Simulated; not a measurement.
# Yb12Mg12Au12, a composed functional: a self-consistent calculation at fixed positions

Program: an electronic-structure code (development build), plane waves with its own PAW datasets. The cell is a slab in vacuum. It was generated, and needn't be a real material.

## Input

Lengths are in Å, energies in eV and positions fractional. Keys for the starting density, mixing and convergence are left out.

```yaml
crystal:
  lattice:
    - [8.683139, 0.0, 0.0]
    - [-0.004842, 4.343664, 0.0]
    - [0.0, 0.0, 38.40701604]
  atoms:
    - { symbol: Yb, position: [0.296542, 0.250166, 0.23363244] }
    - { symbol: Yb, position: [0.317848, 0.284871, 0.43182506] }
    - { symbol: Yb, position: [0.31179, 0.279335, 0.62260522] }
    - { symbol: Yb, position: [0.830676, 0.750427, 0.32025969] }
    - { symbol: Yb, position: [0.82216, 0.80897, 0.51324618] }
    - { symbol: Yb, position: [0.829028, 0.795492, 0.71038631] }
    - { symbol: Yb, position: [0.214983, 0.270098, 0.33618126] }
    - { symbol: Yb, position: [0.168462, 0.248755, 0.5253655] }
    - { symbol: Yb, position: [0.191974, 0.306358, 0.71985394] }
    - { symbol: Yb, position: [0.670598, 0.767765, 0.22131373] }
    - { symbol: Yb, position: [0.690071, 0.8051, 0.41947367] }
    - { symbol: Yb, position: [0.667163, 0.790727, 0.608662] }
    - { symbol: Mg, position: [0.926783, 0.235565, 0.25560672] }
    - { symbol: Mg, position: [0.922126, 0.281683, 0.44879995] }
    - { symbol: Mg, position: [0.939539, 0.272532, 0.63989227] }
    - { symbol: Mg, position: [0.456656, 0.748005, 0.29743474] }
    - { symbol: Mg, position: [0.451494, 0.785926, 0.49685066] }
    - { symbol: Mg, position: [0.438181, 0.816677, 0.68567454] }
    - { symbol: Mg, position: [0.565562, 0.294523, 0.35013755] }
    - { symbol: Mg, position: [0.560577, 0.315299, 0.54425581] }
    - { symbol: Mg, position: [0.551684, 0.274345, 0.74336366] }
    - { symbol: Mg, position: [0.051863, 0.771292, 0.3935239] }
    - { symbol: Mg, position: [0.053216, 0.763733, 0.59073431] }
    - { symbol: Mg, position: [0.059909, 0.836118, 0.77868627] }
    - { symbol: Au, position: [0.623574, 0.180619, 0.28279694] }
    - { symbol: Au, position: [0.606858, 0.254387, 0.47415319] }
    - { symbol: Au, position: [0.605359, 0.241179, 0.67151395] }
    - { symbol: Au, position: [0.126207, 0.772014, 0.27481899] }
    - { symbol: Au, position: [0.120723, 0.791463, 0.4684584] }
    - { symbol: Au, position: [0.132563, 0.79161, 0.66453703] }
    - { symbol: Au, position: [0.866269, 0.279621, 0.38040357] }
    - { symbol: Au, position: [0.873143, 0.290582, 0.57421212] }
    - { symbol: Au, position: [0.892839, 0.283143, 0.76398146] }
    - { symbol: Au, position: [0.402174, 0.790667, 0.36989896] }
    - { symbol: Au, position: [0.366555, 0.800263, 0.56533203] }
    - { symbol: Au, position: [0.360974, 0.767819, 0.75686153] }
kpoints:
  mp_grid: { grid: [2, 4, 1], shift: [0.5, 0.0, 0.0] }
magnetization:
  spin_polarized: false
scf:
  occupations: { method: fermi_dirac }
  lower_state_search: "off"
hamiltonian:
  pseudopotentials: { kind: paw }
  xc:
    exchange: { pbe: { weight: 1.0, kappa: 1.258, mu: 0.237 } }
    correlation: lyp
efield:
  axis: 3
  dipole_correction: true
basis:
  ecutwfc: 420
```

## Result

- Free energy: -347078.6538 eV per cell, -9641.0737 eV per atom (its zero depends on the PAW datasets)
- Energy extrapolated to zero smearing: -347077.9964 eV per cell
- Valence electrons: 636
- k-points at the start of the run: 4
- Spin: not polarised

Electrons near each atom are the smooth valence density's integral over a sphere (radii in Å: Yb 1.40, Mg 1.40, Au 1.40). The spheres may overlap, only waves up to 11 Å⁻¹ are summed, and the values aren't ionic charges.

| Atom | Electrons |
|---|---|
| Yb 1 | 21.98 |
| Yb 2 | 22.01 |
| Yb 3 | 22.03 |
| Yb 4 | 22.02 |
| Yb 5 | 22.03 |
| Yb 6 | 22.01 |
| Yb 7 | 22.03 |
| Yb 8 | 22.03 |
| Yb 9 | 22.07 |
| Yb 10 | 21.98 |
| Yb 11 | 22.06 |
| Yb 12 | 22.01 |
| Mg 13 | 8.94 |
| Mg 14 | 9.06 |
| Mg 15 | 9.03 |
| Mg 16 | 9.15 |
| Mg 17 | 9.11 |
| Mg 18 | 9.19 |
| Mg 19 | 9.13 |
| Mg 20 | 9.03 |
| Mg 21 | 8.93 |
| Mg 22 | 9.00 |
| Mg 23 | 9.05 |
| Mg 24 | 9.01 |
| Au 25 | 17.99 |
| Au 26 | 17.99 |
| Au 27 | 17.94 |
| Au 28 | 17.87 |
| Au 29 | 17.92 |
| Au 30 | 17.93 |
| Au 31 | 17.96 |
| Au 32 | 17.97 |
| Au 33 | 17.89 |
| Au 34 | 17.96 |
| Au 35 | 17.94 |
| Au 36 | 17.89 |

Long-wave Fourier components of the smooth valence density, as its integral over the cell times exp(-iG·r), in electrons:

| h k l | d, Å | Re | Im |
|---|---|---|---|
| 0 0 1 | 38.407 | -337 | -3.10 |
| 0 0 2 | 19.203 | -83.5 | -3.12 |
| 0 0 3 | 12.802 | 79.7 | -0.81 |
| 0 0 4 | 9.602 | 76.5 | 7.44 |
| 1 0 0 | 8.683 | -3.05 | -5.39 |
| 1 0 1 | 8.469 | 16.2 | 22.5 |
| 1 0 -1 | 8.469 | -12.0 | -22.0 |
| 1 0 2 | 7.912 | -5.06 | 14.9 |
| 1 0 -2 | 7.912 | 4.19 | 1.59 |
| 0 0 5 | 7.681 | -20.8 | 5.29 |
| 1 0 3 | 7.186 | -7.44 | -21.6 |
| 1 0 -3 | 7.186 | -0.53 | 10.5 |
| 1 0 4 | 6.440 | 9.92 | -24.2 |
| 1 0 -4 | 6.440 | 14.4 | 12.2 |

This state isn't known to be the ground state.
